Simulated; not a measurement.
# Zr4Au2, PBE: a self-consistent calculation at fixed positions

Program: an electronic-structure code (development build), plane waves with its own PAW datasets. The cell is strained, with displaced atoms. It was generated, and needn't be a real material.

## Input

Lengths are in Å, energies in eV and positions fractional. Keys for the starting density, mixing and convergence are left out.

```yaml
crystal:
  lattice:
    - [-1.541693, 1.741538, 5.693516]
    - [3.198434, -0.037208, 0.04332]
    - [-0.074415, 6.344527, 0.155693]
  atoms:
    - { symbol: Zr, position: [0.710773, 0.376472, 0.32013] }
    - { symbol: Zr, position: [0.66806, 0.318206, 0.821856] }
    - { symbol: Zr, position: [0.28296, 0.657033, 0.164666] }
    - { symbol: Zr, position: [0.328817, 0.642187, 0.654197] }
    - { symbol: Au, position: [0.97946, 0.997569, 0.016881] }
    - { symbol: Au, position: [0.012054, 0.004258, 0.498924] }
kpoints:
  mp_grid: { grid: [3, 6, 3], shift: [0.5, 0.5, 0.5] }
magnetization:
  spin_polarized: false
scf:
  occupations: { method: gaussian, width: 0.1496 }
  lower_state_search: "off"
hamiltonian:
  pseudopotentials: { kind: paw }
  xc: pbe
basis:
  ecutwfc: 420
```

## Result

- Free energy: -43035.0853 eV per cell, -7172.5142 eV per atom (its zero depends on the PAW datasets)
- Energy extrapolated to zero smearing: -43035.0595 eV per cell
- Valence electrons: 86
- k-points at the start of the run: 27
- Spin: not polarised

Electrons near each atom are the smooth valence density's integral over a sphere (radii in Å: Zr 1.40, Au 1.40). The spheres may overlap, only waves up to 11 Å⁻¹ are summed, and the values aren't ionic charges.

| Atom | Electrons |
|---|---|
| Zr 1 | 10.27 |
| Zr 2 | 10.16 |
| Zr 3 | 10.21 |
| Zr 4 | 10.17 |
| Au 5 | 18.18 |
| Au 6 | 18.16 |

Long-wave Fourier components of the smooth valence density, as its integral over the cell times exp(-iG·r), in electrons:

| h k l | d, Å | Re | Im |
|---|---|---|---|
| 0 0 1 | 6.027 | -0.55 | -2.29 |
| 1 0 0 | 5.670 | 18.9 | 0.69 |
| 1 0 1 | 4.978 | 0.32 | -2.85 |
| 1 0 -1 | 3.606 | 0.21 | 7.14 |
| 0 1 0 | 3.099 | 9.92 | -0.12 |
| 1 0 2 | 3.091 | 9.39 | -3.76 |
| 1 -1 0 | 3.055 | 10.5 | 0.53 |
| 0 0 2 | 3.014 | 10.8 | -3.87 |
| 2 0 1 | 2.944 | -0.05 | 4.80 |
| 1 -1 1 | 2.859 | -2.12 | 0.94 |
| 2 0 0 | 2.835 | 6.02 | 0.66 |
| 0 1 1 | 2.821 | 2.45 | -0.16 |
| 0 1 -1 | 2.696 | -0.39 | -0.14 |
| 1 -1 -1 | 2.608 | -0.13 | 1.04 |

This state isn't known to be the ground state.
